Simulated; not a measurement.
# O2Ho2Se, PBE: a self-consistent calculation at fixed positions

Program: an electronic-structure code (development build), plane waves with its own PAW datasets. The cell is strained, with displaced atoms. It was generated, and needn't be a real material.

## Input

Lengths are in Å, energies in eV and positions fractional. Keys for the starting density, mixing and convergence are left out.

```yaml
crystal:
  lattice:
    - [3.743352, -0.008989, -0.007033]
    - [-1.879461, 3.205767, -0.012277]
    - [-0.0125, -0.032412, 6.625633]
  atoms:
    - { symbol: O, position: [0.325015, 0.646494, 0.619926] }
    - { symbol: O, position: [0.63855, 0.306956, 0.373426] }
    - { symbol: Ho, position: [0.310829, 0.640678, 0.284828] }
    - { symbol: Ho, position: [0.681305, 0.325722, 0.712668] }
    - { symbol: Se, position: [0.033738, 0.984104, 0.996263] }
kpoints:
  mp_grid: { grid: [6, 6, 3], shift: [0.0, 0.5, 0.0] }
magnetization:
  spin_polarized: false
scf:
  occupations: { method: fermi_dirac }
  lower_state_search: "off"
hamiltonian:
  pseudopotentials: { kind: paw }
  xc: pbe
basis:
  ecutwfc: 420
```

## Result

- Free energy: -29246.2158 eV per cell, -5849.2432 eV per atom (its zero depends on the PAW datasets)
- Energy extrapolated to zero smearing: -29245.6294 eV per cell
- Valence electrons: 70
- k-points at the start of the run: 54
- Spin: not polarised

Electrons near each atom are the smooth valence density's integral over a sphere (radii in Å: O 0.95, Ho 1.40, Se 1.40). The spheres may overlap, only waves up to 11 Å⁻¹ are summed, and the values aren't ionic charges.

| Atom | Electrons |
|---|---|
| O 1 | 5.73 |
| O 2 | 5.72 |
| Ho 3 | 19.18 |
| Ho 4 | 19.15 |
| Se 5 | 15.23 |

Long-wave Fourier components of the smooth valence density, as its integral over the cell times exp(-iG·r), in electrons:

| h k l | d, Å | Re | Im |
|---|---|---|---|
| 0 0 1 | 6.625 | -1.90 | 0.11 |
| 0 0 2 | 3.313 | -14.2 | 0.15 |
| 1 -1 0 | 3.238 | -9.16 | -2.13 |
| 1 0 0 | 3.225 | -5.31 | -3.30 |
| 0 1 0 | 3.201 | -8.68 | -1.18 |
| 1 -1 1 | 2.911 | 32.6 | -4.84 |
| 1 0 -1 | 2.909 | 34.9 | -2.21 |
| 1 -1 -1 | 2.908 | 0.35 | -2.36 |
| 0 1 -1 | 2.893 | 0.91 | 0.10 |
| 1 0 1 | 2.890 | -2.19 | -1.52 |
| 0 1 1 | 2.871 | 32.7 | 3.71 |
| 1 0 -2 | 2.320 | 13.6 | -1.85 |
| 1 -1 2 | 2.318 | 17.9 | -2.44 |
| 1 -1 -2 | 2.314 | 20.6 | -4.48 |

This state isn't known to be the ground state.
